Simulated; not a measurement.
# KCl, r2SCAN50: a self-consistent calculation at fixed positions

Program: an electronic-structure code (development build), plane waves with its own PAW datasets. The cell matches entry 1011127 of the Crystallography Open Database, at 0.971 times its volume per atom.

## Input

Lengths are in Å, energies in eV and positions fractional. Keys for the starting density, mixing and convergence are left out.

```yaml
crystal:
  lattice:
    - [0.0, 3.10787598, 3.10787598]
    - [3.10787598, 0.0, 3.10787598]
    - [3.10787598, 3.10787598, 0.0]
  atoms:
    - { symbol: K, position: [0.0, 0.0, 0.0] }
    - { symbol: Cl, position: [0.5, 0.5, 0.5] }
kpoints:
  mp_grid: { grid: [3, 3, 3], shift: [0, 0, 0] }
magnetization:
  spin_polarized: false
scf:
  occupations: { method: cold, width: 0.2224 }
hamiltonian:
  pseudopotentials: { kind: paw }
  xc: r2scan50
basis:
  ecutwfc: 500
```

## Result

The hybrid ran on the mesh above. Its free energy and density were then corrected to a 5×5×5 mesh, by adding the change that an r2SCAN run showed between the two meshes.

- Free energy: -2630.0220 eV per cell, -1315.0110 eV per atom (its zero depends on the PAW datasets)
- Valence electrons: 16
- k-points at the start of the run: 4
- Spin: not polarised

Electrons near each atom are the smooth valence density's integral over a sphere (radii in Å: K 1.40, Cl 1.28). The spheres may overlap, only waves up to 11 Å⁻¹ are summed, and the values aren't ionic charges.

| Atom | Electrons |
|---|---|
| K 1 | 7.83 |
| Cl 2 | 6.26 |

Long-wave Fourier components of the smooth valence density, as its integral over the cell times exp(-iG·r), in electrons:

| h k l | d, Å | Re | Im |
|---|---|---|---|
| 0 1 0 | 3.589 | 1.36 | 0.00 |
| 1 0 0 | 3.589 | 1.36 | 0.00 |
| 0 0 1 | 3.589 | 1.36 | 0.00 |
| 1 1 1 | 3.589 | 1.36 | 0.00 |
| 0 1 1 | 3.108 | 8.99 | 0.00 |
| 1 0 1 | 3.108 | 8.99 | 0.00 |
| 1 1 0 | 3.108 | 8.99 | 0.00 |
| 1 -1 0 | 2.198 | 5.30 | 0.00 |
| 0 1 -1 | 2.198 | 5.30 | 0.00 |
| 1 0 -1 | 2.198 | 5.30 | 0.00 |
| 1 2 1 | 2.198 | 5.30 | 0.00 |
| 2 1 1 | 2.198 | 5.30 | 0.00 |
| 1 1 2 | 2.198 | 5.30 | 0.00 |
| 0 2 1 | 1.874 | 1.56 | 0.00 |

This state isn't known to be the ground state.
